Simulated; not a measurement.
# F10As2, r2SCAN: a self-consistent calculation at fixed positions

Program: an electronic-structure code (development build), plane waves with its own PAW datasets. The cell is a slab in vacuum. It was generated, and needn't be a real material.

## Input

Lengths are in Å, energies in eV and positions fractional. Keys for the starting density, mixing and convergence are left out.

```yaml
crystal:
  lattice:
    - [6.545413, 0.0, 0.0]
    - [0.033017, -5.62896, 0.0]
    - [0.0, 0.0, 20.46345363]
  atoms:
    - { symbol: F, position: [0.984954, 0.741607, 0.58060346] }
    - { symbol: F, position: [0.483929, 0.755935, 0.41537466] }
    - { symbol: F, position: [0.508444, 0.751648, 0.58403799] }
    - { symbol: F, position: [0.009447, 0.753886, 0.42026721] }
    - { symbol: F, position: [0.244922, 0.501815, 0.54137285] }
    - { symbol: F, position: [0.751704, 0.506139, 0.45652999] }
    - { symbol: F, position: [0.251648, 0.250218, 0.41763693] }
    - { symbol: F, position: [0.749443, 0.001827, 0.46070237] }
    - { symbol: F, position: [0.242636, 0.9967, 0.54198214] }
    - { symbol: F, position: [0.746252, 0.243166, 0.58462535] }
    - { symbol: As, position: [0.250254, 0.744927, 0.57992654] }
    - { symbol: As, position: [0.746551, 0.742755, 0.42114336] }
kpoints:
  mp_grid: { grid: [3, 3, 1], shift: [0.5, 0.5, 0.0] }
magnetization:
  spin_polarized: false
scf:
  occupations: { method: fermi_dirac }
  lower_state_search: "off"
hamiltonian:
  pseudopotentials: { kind: paw }
  xc: r2scan
efield:
  axis: 3
  dipole_correction: true
  amplitude: -0.163
basis:
  ecutwfc: 500
```

## Result

- Free energy: -17812.4925 eV per cell, -1484.3744 eV per atom (its zero depends on the PAW datasets)
- Energy extrapolated to zero smearing: -17812.2356 eV per cell
- Valence electrons: 100
- k-points at the start of the run: 5
- Spin: not polarised

Electrons near each atom are the smooth valence density's integral over a sphere (radii in Å: F 0.96, As 1.40). The spheres may overlap, only waves up to 11 Å⁻¹ are summed, and the values aren't ionic charges.

| Atom | Electrons |
|---|---|
| F 1 | 6.72 |
| F 2 | 6.72 |
| F 3 | 6.75 |
| F 4 | 6.73 |
| F 5 | 6.88 |
| F 6 | 6.97 |
| F 7 | 6.44 |
| F 8 | 6.78 |
| F 9 | 6.83 |
| F 10 | 6.45 |
| As 11 | 17.41 |
| As 12 | 17.48 |

Long-wave Fourier components of the smooth valence density, as its integral over the cell times exp(-iG·r), in electrons:

| h k l | d, Å | Re | Im |
|---|---|---|---|
| 0 0 1 | 20.463 | -89.2 | 0.26 |
| 0 0 2 | 10.232 | 60.2 | -0.33 |
| 0 0 3 | 6.821 | -21.5 | 0.14 |
| 1 0 0 | 6.545 | 0.07 | -0.10 |
| 1 0 1 | 6.234 | 10.9 | 0.32 |
| 1 0 -1 | 6.234 | -11.4 | -0.15 |
| 0 1 0 | 5.629 | -0.48 | 38.3 |
| 1 0 2 | 5.514 | -19.7 | -0.43 |
| 1 0 -2 | 5.514 | 21.3 | 0.36 |
| 0 1 1 | 5.427 | 0.36 | -33.2 |
| 0 1 -1 | 5.427 | 0.41 | -33.4 |
| 0 0 4 | 5.116 | -16.1 | 0.25 |
| 0 1 2 | 4.932 | -0.08 | 19.9 |
| 0 1 -2 | 4.932 | -0.17 | 20.1 |

This state isn't known to be the ground state.
